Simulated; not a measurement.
# Co2B6V2, PBE: a self-consistent calculation at fixed positions

Program: an electronic-structure code (development build), plane waves with its own PAW datasets. The cell is strained, with displaced atoms. It was generated, and needn't be a real material.

## Input

Lengths are in Å, energies in eV and positions fractional. Keys for the starting density, mixing and convergence are left out.

```yaml
crystal:
  lattice:
    - [3.032391, -0.052666, 0.116892]
    - [1.668217, -9.199192, -0.081907]
    - [-0.114585, -0.047664, -2.87904]
  atoms:
    - { symbol: Co, position: [0.195115, 0.592174, 0.771085] }
    - { symbol: Co, position: [0.757599, 0.409022, 0.252754] }
    - { symbol: B, position: [0.6982, 0.700402, 0.776418] }
    - { symbol: B, position: [0.380975, 0.313982, 0.240479] }
    - { symbol: V, position: [0.894728, 0.158117, 0.72438] }
    - { symbol: V, position: [0.112301, 0.842639, 0.300836] }
    - { symbol: B, position: [0.338114, 0.355863, 0.732428] }
    - { symbol: B, position: [0.670534, 0.650076, 0.232428] }
    - { symbol: B, position: [0.525494, 0.957346, 0.770603] }
    - { symbol: B, position: [0.48504, 0.048224, 0.297693] }
kpoints:
  mp_grid: { grid: [6, 2, 6], shift: [0.0, 0.5, 0.0] }
magnetization:
  spin_polarized: false
scf:
  occupations: { method: fermi_dirac }
  lower_state_search: "off"
hamiltonian:
  pseudopotentials: { kind: paw }
  xc: pbe
basis:
  ecutwfc: 420
```

## Result

- Free energy: -17011.6821 eV per cell, -1701.1682 eV per atom (its zero depends on the PAW datasets)
- Energy extrapolated to zero smearing: -17011.6087 eV per cell
- Valence electrons: 78
- k-points at the start of the run: 36
- Spin: not polarised

Electrons near each atom are the smooth valence density's integral over a sphere (radii in Å: Co 1.39, B 1.15, V 1.40). The spheres may overlap, only waves up to 11 Å⁻¹ are summed, and the values aren't ionic charges.

| Atom | Electrons |
|---|---|
| Co 1 | 17.99 |
| Co 2 | 18.16 |
| B 3 | 4.38 |
| B 4 | 4.71 |
| V 5 | 12.63 |
| V 6 | 12.61 |
| B 7 | 3.95 |
| B 8 | 3.87 |
| B 9 | 3.37 |
| B 10 | 3.40 |

Long-wave Fourier components of the smooth valence density, as its integral over the cell times exp(-iG·r), in electrons:

| h k l | d, Å | Re | Im |
|---|---|---|---|
| 0 1 0 | 9.165 | -14.0 | 0.12 |
| 0 2 0 | 4.582 | 2.79 | 0.16 |
| 0 3 0 | 3.055 | -5.29 | -0.57 |
| 1 1 0 | 3.001 | 19.7 | 1.71 |
| 1 0 0 | 2.967 | 11.9 | 0.98 |
| 0 0 1 | 2.871 | -2.35 | 0.22 |
| 0 1 1 | 2.767 | -5.05 | 0.95 |
| 1 2 0 | 2.750 | -12.7 | -3.78 |
| 0 1 -1 | 2.714 | -1.97 | 0.14 |
| 1 -1 0 | 2.672 | -15.4 | -3.03 |
| 0 2 1 | 2.471 | 33.0 | -2.95 |
| 0 2 -1 | 2.397 | -29.3 | -2.24 |
| 1 3 0 | 2.375 | 9.71 | 3.65 |
| 1 -2 0 | 2.293 | 6.07 | 3.57 |

This state isn't known to be the ground state.
